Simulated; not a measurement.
# La3Ge, r2SCAN: a self-consistent calculation at fixed positions

Program: an electronic-structure code (development build), plane waves with its own PAW datasets. The cell is a known structure type with other elements put in, at an estimated volume. It was generated, and needn't be a real material.

## Input

Lengths are in Å, energies in eV and positions fractional. Keys for the starting density, mixing and convergence are left out.

```yaml
crystal:
  lattice:
    - [4.786171, 0.0, 0.0]
    - [0.0, 4.786171, 0.0]
    - [0.0, 0.0, 4.786171]
  atoms:
    - { symbol: La, position: [0.0, 0.5, 0.5] }
    - { symbol: La, position: [0.5, 0.0, 0.5] }
    - { symbol: La, position: [0.5, 0.5, 0.0] }
    - { symbol: Ge, position: [0.0, 0.0, 0.0] }
kpoints:
  mp_grid: { grid: [4, 4, 4], shift: [0.0, 0.0, 0.0] }
magnetization:
  spin_polarized: false
scf:
  occupations: { method: fermi_dirac, width: 0.0474 }
  lower_state_search: "off"
hamiltonian:
  pseudopotentials: { kind: paw }
  xc: r2scan
basis:
  ecutwfc: 500
```

## Result

- Free energy: -23098.6586 eV per cell, -5774.6647 eV per atom (its zero depends on the PAW datasets)
- Energy extrapolated to zero smearing: -23098.6425 eV per cell
- Valence electrons: 47
- k-points at the start of the run: 10
- Spin: not polarised

Electrons near each atom are the smooth valence density's integral over a sphere (radii in Å: La 1.40, Ge 1.40). The spheres may overlap, only waves up to 11 Å⁻¹ are summed, and the values aren't ionic charges.

| Atom | Electrons |
|---|---|
| La 1 | 8.38 |
| La 2 | 8.38 |
| La 3 | 8.38 |
| Ge 4 | 12.95 |

Long-wave Fourier components of the smooth valence density, as the integral over the cell of the density times exp(-iG·r), in electrons:

| h k l | d, Å | Re | Im |
|---|---|---|---|
| 0 0 1 | 4.786 | 4.82 | 0.00 |
| 0 1 0 | 4.786 | 4.82 | 0.00 |
| 1 0 0 | 4.786 | 4.82 | 0.00 |
| 0 1 1 | 3.384 | 5.67 | 0.00 |
| 0 1 -1 | 3.384 | 5.67 | 0.00 |
| 1 0 1 | 3.384 | 5.67 | 0.00 |
| 1 0 -1 | 3.384 | 5.67 | 0.00 |
| 1 1 0 | 3.384 | 5.67 | 0.00 |
| 1 -1 0 | 3.384 | 5.67 | 0.00 |
| 1 1 1 | 2.763 | 19.4 | 0.00 |
| 1 1 -1 | 2.763 | 19.4 | 0.00 |
| 1 -1 1 | 2.763 | 19.4 | 0.00 |
| 1 -1 -1 | 2.763 | 19.4 | 0.00 |
| 0 0 2 | 2.393 | 15.6 | 0.00 |

This state isn't known to be the ground state.
